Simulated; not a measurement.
# Ti2O4, PBE with spin-orbit coupling: a self-consistent calculation at fixed positions

Program: an electronic-structure code (development build), plane waves with its own PAW datasets. The cell is strained, with displaced atoms. It was generated, and needn't be a real material.

## Input

Lengths are in Å, energies in eV and positions fractional. Keys for the starting density, mixing and convergence are left out.

```yaml
crystal:
  lattice:
    - [-1.86729086, 1.87511094, 4.71576166]
    - [1.98568828, -1.88837132, 4.76809252]
    - [1.92813414, 1.94921459, -4.72103234]
  atoms:
    - { symbol: Ti, position: [0.98646122, 0.01299747, 0.0104454], spin: 1, spin_axis: [0.35318, 0.35704, -0.86475] }
    - { symbol: Ti, position: [0.75819387, 0.25956515, 0.49875143], spin: 1, spin_axis: [0.35318, 0.35704, -0.86475] }
    - { symbol: O, position: [0.19111063, 0.17766823, 0.01508051] }
    - { symbol: O, position: [0.92797644, 0.41590081, 0.4854488] }
    - { symbol: O, position: [0.57643167, 0.06146252, 0.49412159] }
    - { symbol: O, position: [0.83439465, 0.84682172, 0.03361063] }
kpoints:
  mp_grid: { grid: [5, 5, 6], shift: [0.5, 0.0, 0.0] }
magnetization:
  noncollinear: true
  spin_orbit: true
scf:
  occupations: { method: methfessel_paxton, width: 0.0454 }
hamiltonian:
  pseudopotentials: { kind: paw_fr }
  xc: pbe
basis:
  ecutwfc: 420
```

## Result

- Free energy: -7272.5927 eV per cell, -1212.0988 eV per atom (its zero depends on the PAW datasets)
- Energy extrapolated to zero smearing: -7272.5927 eV per cell
- Valence electrons: 48
- k-points at the start of the run: 150
- Spin: spinor wavefunctions, with every site's spin moment under 0.01 μB

Electrons near each atom are the smooth valence density's integral over a sphere (radii in Å: Ti 1.40, O 0.95). The spheres may overlap, only waves up to 11 Å⁻¹ are summed, and the values aren't ionic charges.

| Atom | Electrons |
|---|---|
| Ti 1 | 13.10 |
| Ti 2 | 12.94 |
| O 3 | 5.84 |
| O 4 | 5.98 |
| O 5 | 5.81 |
| O 6 | 5.96 |

Long-wave Fourier components of the smooth valence density, as its integral over the cell times exp(-iG·r), in electrons:

| h k l | d, Å | Re | Im |
|---|---|---|---|
| 1 1 -1 | 4.741 | 0.28 | 1.67 |
| 0 1 0 | 3.648 | 13.1 | -13.6 |
| 1 0 -1 | 3.585 | 11.0 | -10.8 |
| 0 1 -1 | 3.550 | 13.0 | 12.3 |
| 1 0 0 | 3.542 | 12.7 | 12.8 |
| 0 0 1 | 2.778 | -0.11 | -2.39 |
| 1 -1 0 | 2.692 | -0.09 | 1.75 |
| 1 2 -1 | 2.488 | -0.08 | -1.09 |
| 1 2 -2 | 2.440 | -2.78 | 1.43 |
| 2 1 -1 | 2.432 | -2.52 | 3.25 |
| 2 1 -2 | 2.429 | -1.15 | -0.77 |
| 1 1 0 | 2.413 | 3.15 | -0.24 |
| 1 1 -2 | 2.381 | 2.00 | -0.34 |
| 2 2 -2 | 2.370 | 7.58 | -0.53 |

This state isn't known to be the ground state.
